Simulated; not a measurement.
# CsAu, PBE: a self-consistent calculation at fixed positions

Program: an electronic-structure code (development build), plane waves with its own PAW datasets. The cell matches entry 1510100 of the Crystallography Open Database, at 1.014 times its volume per atom.

## Input

Lengths are in Å, energies in eV and positions fractional. Keys for the starting density, mixing and convergence are left out.

```yaml
crystal:
  lattice:
    - [4.28246, 0.0, 0.0]
    - [0.0, 4.28246, 0.0]
    - [0.0, 0.0, 4.28246]
  atoms:
    - { symbol: Cs, position: [0.5, 0.5, 0.5] }
    - { symbol: Au, position: [0.0, 0.0, 0.0] }
kpoints:
  mp_grid: { grid: [4, 4, 4], shift: [0.5, 0.5, 0.5] }
magnetization:
  spin_polarized: false
scf:
  occupations: { method: fermi_dirac }
  lower_state_search: "off"
hamiltonian:
  pseudopotentials: { kind: paw }
  xc: pbe
basis:
  ecutwfc: 420
```

## Result

- Free energy: -18820.7327 eV per cell, -9410.3663 eV per atom (its zero depends on the PAW datasets)
- Energy extrapolated to zero smearing: -18820.7327 eV per cell
- Valence electrons: 28
- k-points at the start of the run: 4
- Spin: not polarised

Electrons near each atom are the smooth valence density's integral over a sphere (radii in Å: Cs 1.40, Au 1.40). The spheres may overlap, only waves up to 11 Å⁻¹ are summed, and the values aren't ionic charges.

| Atom | Electrons |
|---|---|
| Cs 1 | 6.69 |
| Au 2 | 17.76 |

Long-wave Fourier components of the smooth valence density, as its integral over the cell times exp(-iG·r), in electrons:

| h k l | d, Å | Re | Im |
|---|---|---|---|
| 0 0 1 | 4.282 | 9.95 | 0.00 |
| 0 1 0 | 4.282 | 9.95 | 0.00 |
| 1 0 0 | 4.282 | 9.95 | 0.00 |
| 0 1 1 | 3.028 | 14.9 | 0.00 |
| 0 1 -1 | 3.028 | 14.9 | 0.00 |
| 1 0 1 | 3.028 | 14.9 | 0.00 |
| 1 0 -1 | 3.028 | 14.9 | 0.00 |
| 1 1 0 | 3.028 | 14.9 | 0.00 |
| 1 -1 0 | 3.028 | 14.9 | 0.00 |
| 1 1 1 | 2.473 | 7.76 | 0.00 |
| 1 1 -1 | 2.473 | 7.76 | 0.00 |
| 1 -1 1 | 2.473 | 7.76 | 0.00 |
| 1 -1 -1 | 2.473 | 7.76 | 0.00 |
| 0 0 2 | 2.141 | 8.84 | 0.00 |

This state isn't known to be the ground state.
